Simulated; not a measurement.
# Cs2B2H8, r2SCAN: a self-consistent calculation at fixed positions

Program: an electronic-structure code (development build), plane waves with its own PAW datasets. The cell is disordered. It was generated, and needn't be a real material.

## Input

Lengths are in Å, energies in eV and positions fractional. Keys for the starting density, mixing and convergence are left out.

```yaml
crystal:
  lattice:
    - [5.000448, 0.43717, -1.218562]
    - [-1.21758, 4.693497, 0.179491]
    - [0.492778, -0.452997, 5.60238]
  atoms:
    - { symbol: Cs, position: [0.079626, 0.721936, 0.324932] }
    - { symbol: Cs, position: [0.727173, 0.185866, 0.704489] }
    - { symbol: B, position: [0.439611, 0.637535, 0.75764] }
    - { symbol: B, position: [0.585318, 0.337922, 0.161729] }
    - { symbol: H, position: [0.625925, 0.838396, 0.011754] }
    - { symbol: H, position: [0.321966, 0.878294, 0.869722] }
    - { symbol: H, position: [0.390772, 0.4838, 0.985245] }
    - { symbol: H, position: [0.37951, 0.106449, 0.987726] }
    - { symbol: H, position: [0.484314, 0.691314, 0.125862] }
    - { symbol: H, position: [0.261666, 0.221444, 0.809047] }
    - { symbol: H, position: [0.581082, 0.775712, 0.339012] }
    - { symbol: H, position: [0.121044, 0.038843, 0.964233] }
kpoints:
  mp_grid: { grid: [4, 4, 3], shift: [0.0, 0.5, 0.0] }
magnetization:
  spin_polarized: false
scf:
  occupations: { method: fermi_dirac }
  lower_state_search: "off"
hamiltonian:
  pseudopotentials: { kind: paw }
  xc: r2scan
basis:
  ecutwfc: 500
```

## Result

- Free energy: -11798.8534 eV per cell, -983.2378 eV per atom (its zero depends on the PAW datasets)
- Energy extrapolated to zero smearing: -11798.7858 eV per cell
- Valence electrons: 32
- k-points at the start of the run: 24
- Spin: not polarised

Electrons near each atom are the smooth valence density's integral over a sphere (radii in Å: Cs 1.40, B 1.15, H 0.66). The spheres may overlap, only waves up to 11 Å⁻¹ are summed, and the values aren't ionic charges.

| Atom | Electrons |
|---|---|
| Cs 1 | 6.76 |
| Cs 2 | 6.79 |
| B 3 | 2.45 |
| B 4 | 2.33 |
| H 5 | 0.61 |
| H 6 | 0.65 |
| H 7 | 0.69 |
| H 8 | 0.66 |
| H 9 | 0.60 |
| H 10 | 0.54 |
| H 11 | 0.61 |
| H 12 | 0.59 |

Long-wave Fourier components of the smooth valence density, as the integral over the cell of the density times exp(-iG·r), in electrons:

| h k l | d, Å | Re | Im |
|---|---|---|---|
| 0 0 1 | 5.549 | 1.22 | 1.23 |
| 1 0 0 | 5.016 | -3.04 | 1.04 |
| 0 1 0 | 4.761 | 0.35 | 1.55 |
| 1 0 -1 | 4.082 | -0.89 | 2.07 |
| 1 -1 0 | 3.818 | -4.53 | -1.27 |
| 0 1 -1 | 3.790 | -6.02 | -4.13 |
| 0 1 1 | 3.460 | 6.47 | 1.03 |
| 1 0 1 | 3.442 | -5.68 | -4.71 |
| 1 -1 -1 | 3.231 | 7.35 | 0.93 |
| 1 1 0 | 3.176 | 5.37 | 2.60 |
| 1 -1 1 | 3.067 | -1.18 | -0.54 |
| 1 1 -1 | 2.982 | -2.55 | -3.82 |
| 0 0 2 | 2.775 | -3.65 | 1.19 |
| 1 0 -2 | 2.624 | -3.49 | -3.68 |

This state isn't known to be the ground state.
